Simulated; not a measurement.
# Rh, a composed functional: a self-consistent calculation at fixed positions

Program: an electronic-structure code (development build), plane waves with its own PAW datasets. The system is an isolated atom, molecule or cluster in a periodic box.

## Input

Lengths are in Å, energies in eV and positions fractional. Keys for the starting density, mixing and convergence are left out.

```yaml
crystal:
  lattice:
    - [7.604904, 0.0, 0.0]
    - [0.0, 7.377722, 0.0]
    - [0.0, 0.0, 7.729046]
  atoms:
    - { symbol: Rh, position: [0.5, 0.5, 0.5], spin: 3.0 }
kpoints:
  mp_grid: { grid: [1, 1, 1], shift: [0.0, 0.0, 0.0] }
magnetization:
  spin_polarized: true
scf:
  occupations: { method: gaussian, width: 0.0433 }
hamiltonian:
  pseudopotentials: { kind: paw }
  xc: { exchange: r2scan, correlation: pbesol }
basis:
  ecutwfc: 500
```

## Result

- Free energy: -6417.7819 eV per cell, -6417.7819 eV per atom (its zero depends on the PAW datasets)
- Energy extrapolated to zero smearing: -6417.7819 eV per cell
- Valence electrons: 17
- k-points at the start of the run: 1 (the crystal's symmetry wasn't imposed)
- Spin: collinear
- Total spin moment of the cell: about 3.0 μB

Electrons near each atom are the smooth valence density's integral over a sphere (radii in Å: Rh 1.40). The spheres may overlap, only waves up to 11 Å⁻¹ are summed, and the values aren't ionic charges. The spin moments are the program's own, from other spheres that don't overlap.

| Atom | Electrons | Spin moment, μB |
|---|---|---|
| Rh 1 | 15.60 | 2.96 |

Long-wave Fourier components of the smooth valence density, as its integral over the cell times exp(-iG·r), in electrons:

| h k l | d, Å | Re | Im |
|---|---|---|---|
| 0 0 1 | 7.729 | -15.7 | 0.00 |
| 1 0 0 | 7.605 | -15.6 | 0.00 |
| 0 1 0 | 7.378 | -15.5 | 0.00 |
| 1 0 1 | 5.421 | 14.5 | 0.00 |
| 1 0 -1 | 5.421 | 14.5 | 0.00 |
| 0 1 1 | 5.337 | 14.4 | 0.00 |
| 0 1 -1 | 5.337 | 14.4 | 0.00 |
| 1 1 0 | 5.295 | 14.4 | 0.00 |
| 1 -1 0 | 5.295 | 14.4 | 0.00 |
| 1 1 1 | 4.368 | -13.4 | 0.00 |
| 1 1 -1 | 4.368 | -13.4 | 0.00 |
| 1 -1 1 | 4.368 | -13.4 | 0.00 |
| 1 -1 -1 | 4.368 | -13.4 | 0.00 |
| 0 0 2 | 3.865 | 12.7 | 0.00 |

This state isn't known to be the ground state.
